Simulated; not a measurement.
# Mg3C3B, a composed functional: a self-consistent calculation at fixed positions

Program: an electronic-structure code (development build), plane waves with its own PAW datasets. The cell is a known structure type with other elements put in, at an estimated volume. It was generated, and needn't be a real material.

## Input

Lengths are in Å, energies in eV and positions fractional. Keys for the starting density, mixing and convergence are left out.

```yaml
crystal:
  lattice:
    - [3.082717, 0.0, 0.0]
    - [0.0, 3.122879, 0.0]
    - [0.0, 0.0, 7.674154]
  atoms:
    - { symbol: Mg, position: [0.0, 0.0, 0.0] }
    - { symbol: Mg, position: [0.5, 0.5, 0.267] }
    - { symbol: Mg, position: [0.5, 0.5, 0.733] }
    - { symbol: C, position: [0.5, 0.5, 0.0] }
    - { symbol: C, position: [0.0, 0.0, 0.3263] }
    - { symbol: C, position: [0.0, 0.0, 0.6737] }
    - { symbol: B, position: [0.0, 0.0, 0.5] }
kpoints:
  mp_grid: { grid: [6, 6, 3], shift: [0.5, 0.0, 0.5] }
magnetization:
  spin_polarized: false
scf:
  occupations: { method: fermi_dirac }
  lower_state_search: "off"
hamiltonian:
  pseudopotentials: { kind: paw }
  xc: { exchange: { pbe: 0.3, rpw86: 0.7 }, correlation: vwn5 }
basis:
  ecutwfc: 420
```

## Result

- Free energy: -6763.4155 eV per cell, -966.2022 eV per atom (its zero depends on the PAW datasets)
- Energy extrapolated to zero smearing: -6763.3717 eV per cell
- Valence electrons: 45
- k-points at the start of the run: 24
- Spin: not polarised

Electrons near each atom are the smooth valence density's integral over a sphere (radii in Å: Mg 1.40, C 1.06, B 1.15). The spheres may overlap, only waves up to 11 Å⁻¹ are summed, and the values aren't ionic charges.

| Atom | Electrons |
|---|---|
| Mg 1 | 9.46 |
| Mg 2 | 9.54 |
| Mg 3 | 9.54 |
| C 4 | 3.83 |
| C 5 | 4.23 |
| C 6 | 4.23 |
| B 7 | 4.31 |

Long-wave Fourier components of the smooth valence density, as its integral over the cell times exp(-iG·r), in electrons:

| h k l | d, Å | Re | Im |
|---|---|---|---|
| 0 0 1 | 7.674 | 5.01 | 0.00 |
| 0 0 2 | 3.837 | -6.20 | 0.00 |
| 0 1 0 | 3.123 | -3.04 | 0.00 |
| 1 0 0 | 3.083 | -3.10 | 0.00 |
| 0 1 1 | 2.893 | 2.36 | 0.00 |
| 0 1 -1 | 2.893 | 2.36 | 0.00 |
| 1 0 1 | 2.861 | 2.42 | 0.00 |
| 1 0 -1 | 2.861 | 2.42 | 0.00 |
| 0 0 3 | 2.558 | 15.7 | 0.00 |
| 0 1 2 | 2.422 | 16.0 | 0.00 |
| 0 1 -2 | 2.422 | 16.0 | 0.00 |
| 1 0 2 | 2.403 | 15.9 | 0.00 |
| 1 0 -2 | 2.403 | 15.9 | 0.00 |
| 1 1 0 | 2.194 | 23.9 | 0.00 |

This state isn't known to be the ground state.
